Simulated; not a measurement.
# Cu2ZnSnS4, LDA +U: a self-consistent calculation at fixed positions

Program: an electronic-structure code (development build), plane waves with its own PAW datasets. The cell is strained, with displaced atoms. It was generated, and needn't be a real material.

## Input

Lengths are in Å, energies in eV and positions fractional. Keys for the starting density, mixing and convergence are left out.

```yaml
crystal:
  lattice:
    - [-0.175757, 5.436967, 0.090285]
    - [5.799124, -0.175757, 0.04267]
    - [2.769088, 2.540476, -5.504706]
  atoms:
    - { symbol: Cu, position: [0.000731, 0.978092, 0.029222] }
    - { symbol: Cu, position: [0.738875, 0.245638, 0.511235] }
    - { symbol: Zn, position: [0.246055, 0.731888, 0.502209] }
    - { symbol: Sn, position: [0.508091, 0.509311, 0.991011] }
    - { symbol: S, position: [0.384983, 0.886722, 0.743857] }
    - { symbol: S, position: [0.112965, 0.119001, 0.24273] }
    - { symbol: S, position: [0.90221, 0.362206, 0.743647] }
    - { symbol: S, position: [0.654653, 0.628112, 0.259775] }
kpoints:
  mp_grid: { grid: [4, 4, 3], shift: [0.5, 0.5, 0.0] }
magnetization:
  spin_polarized: true
scf:
  occupations: { method: fermi_dirac, width: 0.0215 }
hamiltonian:
  pseudopotentials: { kind: paw }
  xc: lda
  hubbard:
    projectors: all-electron-ortho-atomic
    sites: [{ species: Cu, l: d, u_eff: 4.1 }, { species: S, l: p, u_eff: 0.0 }]
    v: [{ species: [Cu, S], l: [d, p], v: 1.32, r_cut: 2.558 }]
basis:
  ecutwfc: 420
```

## Result

- Free energy: -25717.4134 eV per cell, -3214.6767 eV per atom (its zero depends on the PAW datasets)
- Energy extrapolated to zero smearing: -25717.4134 eV per cell
- Valence electrons: 88
- k-points at the start of the run: 24
- Spin: collinear, with every site's spin moment under 0.01 μB

Electrons near each atom are the smooth valence density's integral over a sphere (radii in Å: Cu 1.40, Zn 1.40, Sn 1.40, S 1.32). The spheres may overlap, only waves up to 11 Å⁻¹ are summed, and the values aren't ionic charges.

| Atom | Electrons |
|---|---|
| Cu 1 | 18.75 |
| Cu 2 | 18.58 |
| Zn 3 | 11.22 |
| Sn 4 | 12.21 |
| S 5 | 5.32 |
| S 6 | 5.35 |
| S 7 | 5.28 |
| S 8 | 5.33 |

Long-wave Fourier components of the smooth valence density, as its integral over the cell times exp(-iG·r), in electrons:

| h k l | d, Å | Re | Im |
|---|---|---|---|
| 0 0 1 | 5.568 | 0.22 | -1.16 |
| 0 1 0 | 5.172 | 5.88 | -4.22 |
| 0 1 1 | 5.103 | 8.80 | 6.08 |
| 1 0 0 | 4.944 | 6.34 | 7.65 |
| 1 0 1 | 4.815 | 7.11 | -10.9 |
| 1 -1 0 | 4.090 | 0.22 | -1.64 |
| 1 1 1 | 3.841 | 0.34 | -3.07 |
| 1 -1 -1 | 3.318 | 49.2 | 13.3 |
| 1 -1 1 | 3.275 | 45.9 | -17.5 |
| 1 1 0 | 3.214 | 46.0 | -7.78 |
| 0 1 -1 | 3.149 | 5.32 | 11.6 |
| 1 0 -1 | 3.113 | 7.58 | -2.48 |
| 1 1 2 | 3.111 | 46.6 | 7.67 |
| 0 1 2 | 3.102 | 2.93 | -10.3 |

This state isn't known to be the ground state.
